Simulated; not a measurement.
# Ge2Nb2Hf, a composed functional: a self-consistent calculation at fixed positions

Program: an electronic-structure code (development build), plane waves with its own PAW datasets. The cell is a known structure type with other elements put in, at an estimated volume. It was generated, and needn't be a real material.

## Input

Lengths are in Å, energies in eV and positions fractional. Keys for the starting density, mixing and convergence are left out.

```yaml
crystal:
  lattice:
    - [0.0, 4.031583, 0.0]
    - [4.031583, 0.0, 0.0]
    - [2.015791, 2.015791, -5.437432]
  atoms:
    - { symbol: Ge, position: [0.384, 0.384, 0.232] }
    - { symbol: Ge, position: [0.616, 0.616, 0.768] }
    - { symbol: Nb, position: [0.75, 0.25, 0.5] }
    - { symbol: Nb, position: [0.25, 0.75, 0.5] }
    - { symbol: Hf, position: [0.0, 0.0, 0.0] }
kpoints:
  mp_grid: { grid: [3, 3, 2], shift: [0, 0, 0] }
magnetization:
  spin_polarized: false
scf:
  occupations: { method: cold, width: 0.0628 }
hamiltonian:
  pseudopotentials: { kind: paw }
  xc:
    exchange: pbe
    correlation: pbe
    exx: { coeff: 0.403, omega: 0.311 }
basis:
  ecutwfc: 420
```

## Result

The hybrid ran on the mesh above. Its free energy and density were then corrected to a 5×5×4 mesh, by adding the change that a PBE run showed between the two meshes.

- Free energy: -33427.2955 eV per cell, -6685.4591 eV per atom (its zero depends on the PAW datasets)
- Valence electrons: 80
- k-points at the start of the run: 8
- Spin: not polarised

Electrons near each atom are the smooth valence density's integral over a sphere (radii in Å: Ge 1.40, Nb 1.40, Hf 1.40). The spheres may overlap, only waves up to 11 Å⁻¹ are summed, and the values aren't ionic charges.

| Atom | Electrons |
|---|---|
| Ge 1 | 13.62 |
| Ge 2 | 13.62 |
| Nb 3 | 11.74 |
| Nb 4 | 11.74 |
| Hf 5 | 23.66 |

Long-wave Fourier components of the smooth valence density, as its integral over the cell times exp(-iG·r), in electrons:

| h k l | d, Å | Re | Im |
|---|---|---|---|
| 0 0 1 | 5.437 | 4.25 | 0.00 |
| 0 1 0 | 3.780 | 3.44 | 0.00 |
| 0 1 1 | 3.780 | 3.43 | 0.00 |
| 1 0 0 | 3.780 | 3.44 | 0.00 |
| 1 0 1 | 3.780 | 3.43 | 0.00 |
| 1 1 1 | 2.851 | 22.8 | 0.00 |
| 1 -1 0 | 2.851 | 22.7 | 0.00 |
| 0 0 2 | 2.719 | 10.1 | 0.00 |
| 0 1 2 | 2.696 | 26.5 | 0.00 |
| 0 1 -1 | 2.696 | 26.5 | 0.00 |
| 1 0 2 | 2.696 | 26.5 | 0.00 |
| 1 0 -1 | 2.696 | 26.5 | 0.00 |
| 1 1 2 | 2.525 | 27.9 | 0.00 |
| 1 -1 1 | 2.525 | 27.9 | 0.00 |

This state isn't known to be the ground state.
